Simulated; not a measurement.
# Cu2ZnSnS4, r2SCAN: a self-consistent calculation at fixed positions

Program: an electronic-structure code (development build), plane waves with its own PAW datasets. The cell is strained, with displaced atoms. It was generated, and needn't be a real material.

## Input

Lengths are in Å, energies in eV and positions fractional. Keys for the starting density, mixing and convergence are left out.

```yaml
crystal:
  lattice:
    - [0.007586, 5.222376, 0.013794]
    - [5.236342, 0.007586, -0.001411]
    - [2.623372, 2.601211, -5.227412]
  atoms:
    - { symbol: Cu, position: [0.99955, 0.007411, 0.985596] }
    - { symbol: Cu, position: [0.749954, 0.248339, 0.488838] }
    - { symbol: Zn, position: [0.235046, 0.74487, 0.503625] }
    - { symbol: Sn, position: [0.505864, 0.512112, 0.988531] }
    - { symbol: S, position: [0.386412, 0.898028, 0.733624] }
    - { symbol: S, position: [0.112246, 0.09052, 0.268669] }
    - { symbol: S, position: [0.873871, 0.376353, 0.739349] }
    - { symbol: S, position: [0.633816, 0.626931, 0.259403] }
kpoints:
  mp_grid: { grid: [4, 4, 4], shift: [0.0, 0.0, 0.0] }
magnetization:
  spin_polarized: false
scf:
  occupations: { method: tetrahedron }
  lower_state_search: "off"
hamiltonian:
  pseudopotentials: { kind: paw }
  xc: r2scan
basis:
  ecutwfc: 500
```

## Result

- Free energy: -26253.8178 eV per cell, -3281.7272 eV per atom (its zero depends on the PAW datasets)
- Valence electrons: 88
- k-points at the start of the run: 36
- Spin: not polarised

Electrons near each atom are the smooth valence density's integral over a sphere (radii in Å: Cu 1.40, Zn 1.40, Sn 1.40, S 1.32). The spheres may overlap, only waves up to 11 Å⁻¹ are summed, and the values aren't ionic charges.

| Atom | Electrons |
|---|---|
| Cu 1 | 18.96 |
| Cu 2 | 19.15 |
| Zn 3 | 11.90 |
| Sn 4 | 12.62 |
| S 5 | 5.68 |
| S 6 | 5.63 |
| S 7 | 5.69 |
| S 8 | 5.61 |

Long-wave Fourier components of the smooth valence density, as its integral over the cell times exp(-iG·r), in electrons:

| h k l | d, Å | Re | Im |
|---|---|---|---|
| 0 0 1 | 5.234 | -0.81 | 1.37 |
| 0 1 1 | 4.684 | 5.69 | 7.27 |
| 1 0 0 | 4.683 | 7.27 | 7.90 |
| 0 1 0 | 4.682 | 7.04 | -6.41 |
| 1 0 1 | 4.663 | 6.65 | -5.92 |
| 1 1 1 | 3.703 | 0.22 | -2.25 |
| 1 -1 0 | 3.692 | 0.04 | -0.21 |
| 1 1 0 | 3.028 | 45.8 | -10.9 |
| 1 -1 -1 | 3.023 | 46.0 | 9.41 |
| 1 1 2 | 3.018 | 45.5 | 15.8 |
| 1 -1 1 | 3.011 | 45.3 | -6.38 |
| 1 0 -1 | 2.908 | 4.46 | -6.07 |
| 0 1 2 | 2.904 | 8.44 | -4.64 |
| 0 1 -1 | 2.903 | 6.93 | 5.48 |

This state isn't known to be the ground state.
